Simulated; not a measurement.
# Nb5Sr2O9, a composed functional: a self-consistent calculation at fixed positions

Program: an electronic-structure code (development build), plane waves with its own PAW datasets. The cell is a slab in vacuum. It was generated, and needn't be a real material.

## Input

Lengths are in Å, energies in eV and positions fractional. Keys for the starting density, mixing and convergence are left out.

```yaml
crystal:
  lattice:
    - [11.690889, 0.0, 0.0]
    - [-0.010697, -4.026757, 0.0]
    - [0.0, 0.0, 11.25246]
  atoms:
    - { symbol: Nb, position: [0.49764, 0.499125, 0.089653] }
    - { symbol: Nb, position: [0.496579, 0.995521, 0.27339] }
    - { symbol: Nb, position: [0.336469, 0.502985, 0.267504] }
    - { symbol: Nb, position: [0.664062, 0.504981, 0.268317] }
    - { symbol: Nb, position: [0.003002, 0.501647, 0.265027] }
    - { symbol: Sr, position: [0.166545, 0.002393, 0.090759] }
    - { symbol: Sr, position: [0.827129, 0.000229, 0.093355] }
    - { symbol: O, position: [0.499203, 0.994303, 0.08919] }
    - { symbol: O, position: [0.326344, 0.500439, 0.088765] }
    - { symbol: O, position: [0.315684, 0.984941, 0.264452] }
    - { symbol: O, position: [0.679633, 0.494639, 0.088895] }
    - { symbol: O, position: [0.678256, 0.00227, 0.270071] }
    - { symbol: O, position: [0.160074, 0.492608, 0.267567] }
    - { symbol: O, position: [0.839287, 0.499091, 0.266995] }
    - { symbol: O, position: [0.001346, 0.500795, 0.090093] }
    - { symbol: O, position: [0.000631, 0.991162, 0.265496] }
kpoints:
  mp_grid: { grid: [2, 5, 1], shift: [0.5, 0.0, 0.0] }
magnetization:
  spin_polarized: false
scf:
  occupations: { method: methfessel_paxton, width: 0.0193 }
  lower_state_search: "off"
hamiltonian:
  pseudopotentials: { kind: paw }
  xc: { exchange: rpbe, correlation: lyp }
basis:
  ecutwfc: 420
```

## Result

- Free energy: -35029.5113 eV per cell, -2189.3445 eV per atom (its zero depends on the PAW datasets)
- Energy extrapolated to zero smearing: -35029.5110 eV per cell
- Valence electrons: 139
- k-points at the start of the run: 5
- Spin: not polarised

Electrons near each atom are the smooth valence density's integral over a sphere (radii in Å: Nb 1.40, Sr 1.40, O 0.95). The spheres may overlap, only waves up to 11 Å⁻¹ are summed, and the values aren't ionic charges.

| Atom | Electrons |
|---|---|
| Nb 1 | 11.84 |
| Nb 2 | 11.74 |
| Nb 3 | 11.85 |
| Nb 4 | 11.79 |
| Nb 5 | 12.20 |
| Sr 6 | 7.98 |
| Sr 7 | 7.99 |
| O 8 | 5.81 |
| O 9 | 5.74 |
| O 10 | 5.82 |
| O 11 | 5.71 |
| O 12 | 5.81 |
| O 13 | 5.83 |
| O 14 | 5.78 |
| O 15 | 5.65 |
| O 16 | 5.76 |

Long-wave Fourier components of the smooth valence density, as its integral over the cell times exp(-iG·r), in electrons:

| h k l | d, Å | Re | Im |
|---|---|---|---|
| 1 0 0 | 11.691 | -14.2 | -0.55 |
| 0 0 1 | 11.252 | 37.0 | -108 |
| 1 0 1 | 8.107 | -6.41 | 8.99 |
| 1 0 -1 | 8.107 | -5.52 | -9.39 |
| 2 0 0 | 5.845 | 11.9 | 0.00 |
| 0 0 2 | 5.626 | -48.0 | -28.3 |
| 2 0 1 | 5.187 | 5.10 | -7.68 |
| 2 0 -1 | 5.187 | 5.09 | 8.32 |
| 1 0 2 | 5.070 | -0.52 | 5.31 |
| 1 0 -2 | 5.070 | -0.15 | -4.56 |
| 2 0 2 | 4.054 | 0.08 | -4.53 |
| 2 0 -2 | 4.054 | -1.16 | 4.67 |
| 0 1 0 | 4.027 | -19.4 | 1.12 |
| 3 0 0 | 3.897 | 10.8 | -2.58 |

This state isn't known to be the ground state.
